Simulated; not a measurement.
# S4Pt2Rb4, r2SCAN: a self-consistent calculation at fixed positions

Program: an electronic-structure code (development build), plane waves with its own PAW datasets. The cell is strained, with displaced atoms. It was generated, and needn't be a real material.

## Input

Lengths are in Å, energies in eV and positions fractional. Keys for the starting density, mixing and convergence are left out.

```yaml
crystal:
  lattice:
    - [0.076127, 0.030795, 7.348355]
    - [4.746819, -3.569791, 1.873191]
    - [4.764526, 3.644888, -1.76998]
  atoms:
    - { symbol: S, position: [0.348394, 0.801067, 0.201891] }
    - { symbol: S, position: [0.853166, 0.786232, 0.206185] }
    - { symbol: S, position: [0.147762, 0.201614, 0.794978] }
    - { symbol: S, position: [0.642811, 0.20482, 0.791064] }
    - { symbol: Pt, position: [0.994434, 0.011482, 0.000649] }
    - { symbol: Pt, position: [0.50634, 0.995615, 0.004666] }
    - { symbol: Rb, position: [0.251832, 0.686919, 0.680225] }
    - { symbol: Rb, position: [0.755125, 0.678289, 0.683499] }
    - { symbol: Rb, position: [0.254044, 0.307199, 0.321121] }
    - { symbol: Rb, position: [0.743414, 0.310769, 0.315716] }
kpoints:
  mp_grid: { grid: [3, 3, 3], shift: [0.5, 0.0, 0.0] }
magnetization:
  spin_polarized: false
scf:
  occupations: { method: gaussian, width: 0.0424 }
  lower_state_search: "off"
hamiltonian:
  pseudopotentials: { kind: paw }
  xc: r2scan
basis:
  ecutwfc: 500
```

## Result

- Free energy: -41819.6032 eV per cell, -4181.9603 eV per atom (its zero depends on the PAW datasets)
- Energy extrapolated to zero smearing: -41819.6032 eV per cell
- Valence electrons: 96
- k-points at the start of the run: 14
- Spin: not polarised

Electrons near each atom are the smooth valence density's integral over a sphere (radii in Å: S 1.32, Pt 1.40, Rb 1.40). The spheres may overlap, only waves up to 11 Å⁻¹ are summed, and the values aren't ionic charges.

| Atom | Electrons |
|---|---|
| S 1 | 5.49 |
| S 2 | 5.48 |
| S 3 | 5.48 |
| S 4 | 5.51 |
| Pt 5 | 17.19 |
| Pt 6 | 17.22 |
| Rb 7 | 7.49 |
| Rb 8 | 7.49 |
| Rb 9 | 7.49 |
| Rb 10 | 7.49 |

Long-wave Fourier components of the smooth valence density, as the integral over the cell of the density times exp(-iG·r), in electrons:

| h k l | d, Å | Re | Im |
|---|---|---|---|
| 1 0 0 | 6.572 | -0.34 | 1.01 |
| 0 0 1 | 5.798 | 24.9 | -0.46 |
| 0 1 0 | 5.713 | 25.7 | -0.94 |
| 1 1 0 | 5.412 | -0.10 | -0.46 |
| 1 0 -1 | 5.353 | 0.08 | 0.59 |
| 0 1 1 | 4.755 | 29.6 | -1.25 |
| 1 1 -1 | 4.015 | -0.25 | -1.05 |
| 1 1 1 | 3.900 | 0.13 | -0.25 |
| 1 -1 -1 | 3.805 | 0.14 | 2.11 |
| 1 0 1 | 3.756 | 0.16 | 1.61 |
| 1 -1 0 | 3.690 | -0.14 | 0.89 |
| 0 1 -1 | 3.615 | 33.6 | 0.40 |
| 2 1 0 | 3.451 | 18.1 | -1.07 |
| 2 0 -1 | 3.403 | 19.6 | 0.00 |

This state isn't known to be the ground state.
